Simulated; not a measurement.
# Na6Al2P4, a composed functional: a self-consistent calculation at fixed positions

Program: an electronic-structure code (development build), plane waves with its own PAW datasets. The cell is strained, with displaced atoms. It was generated, and needn't be a real material.

## Input

Lengths are in Å, energies in eV and positions fractional. Keys for the starting density, mixing and convergence are left out.

```yaml
crystal:
  lattice:
    - [-0.041299, -0.11173, 6.054385]
    - [6.631413, -0.008618, -0.046029]
    - [3.327962, 6.59786, -3.171497]
  atoms:
    - { symbol: Na, position: [0.232805, 0.486127, 0.001026] }
    - { symbol: Na, position: [0.73437, 0.516507, 0.995355] }
    - { symbol: Al, position: [0.261216, 0.997071, 0.005609] }
    - { symbol: Al, position: [0.755711, 0.008675, 0.99744] }
    - { symbol: P, position: [0.107515, 0.095383, 0.208546] }
    - { symbol: P, position: [0.896105, 0.877999, 0.800013] }
    - { symbol: P, position: [0.402807, 0.283423, 0.792441] }
    - { symbol: P, position: [0.608416, 0.72608, 0.198462] }
    - { symbol: Na, position: [0.29109, 0.002355, 0.619195] }
    - { symbol: Na, position: [0.684195, 0.99032, 0.401558] }
    - { symbol: Na, position: [0.191116, 0.630615, 0.377082] }
    - { symbol: Na, position: [0.810524, 0.395469, 0.606984] }
kpoints:
  mp_grid: { grid: [4, 3, 3], shift: [0.0, 0.0, 0.5] }
magnetization:
  spin_polarized: false
scf:
  occupations: { method: fermi_dirac }
  lower_state_search: "off"
hamiltonian:
  pseudopotentials: { kind: paw }
  xc: { exchange: r2scan, correlation: pbesol }
basis:
  ecutwfc: 500
```

## Result

- Free energy: -13082.7918 eV per cell, -1090.2326 eV per atom (its zero depends on the PAW datasets)
- Energy extrapolated to zero smearing: -13082.7918 eV per cell
- Valence electrons: 80
- k-points at the start of the run: 19
- Spin: not polarised

Electrons near each atom are the smooth valence density's integral over a sphere (radii in Å: Na 1.40, Al 1.40, P 1.39). The spheres may overlap, only waves up to 11 Å⁻¹ are summed, and the values aren't ionic charges.

| Atom | Electrons |
|---|---|
| Na 1 | 8.36 |
| Na 2 | 8.36 |
| Al 3 | 2.30 |
| Al 4 | 2.36 |
| P 5 | 4.65 |
| P 6 | 4.59 |
| P 7 | 4.69 |
| P 8 | 4.73 |
| Na 9 | 8.30 |
| Na 10 | 8.31 |
| Na 11 | 8.27 |
| Na 12 | 8.23 |

Long-wave Fourier components of the smooth valence density, as the integral over the cell of the density times exp(-iG·r), in electrons:

| h k l | d, Å | Re | Im |
|---|---|---|---|
| 0 0 1 | 6.543 | 0.55 | 0.38 |
| 0 1 0 | 5.922 | -3.09 | 2.02 |
| 0 1 1 | 5.908 | -4.13 | -0.34 |
| 1 0 -1 | 5.571 | 0.49 | -0.52 |
| 1 0 0 | 5.416 | 0.52 | -0.28 |
| 1 -1 -1 | 4.501 | -0.04 | -0.45 |
| 1 1 0 | 4.439 | -3.20 | -0.86 |
| 1 -1 -2 | 3.753 | 7.33 | 2.85 |
| 1 1 -1 | 3.724 | -8.83 | 1.02 |
| 1 -1 0 | 3.665 | -6.27 | -1.61 |
| 0 1 -1 | 3.649 | -23.5 | -0.15 |
| 0 1 2 | 3.639 | -22.9 | -0.83 |
| 1 1 1 | 3.625 | 6.14 | 0.11 |
| 1 0 -2 | 3.602 | 0.21 | 3.67 |

This state isn't known to be the ground state.
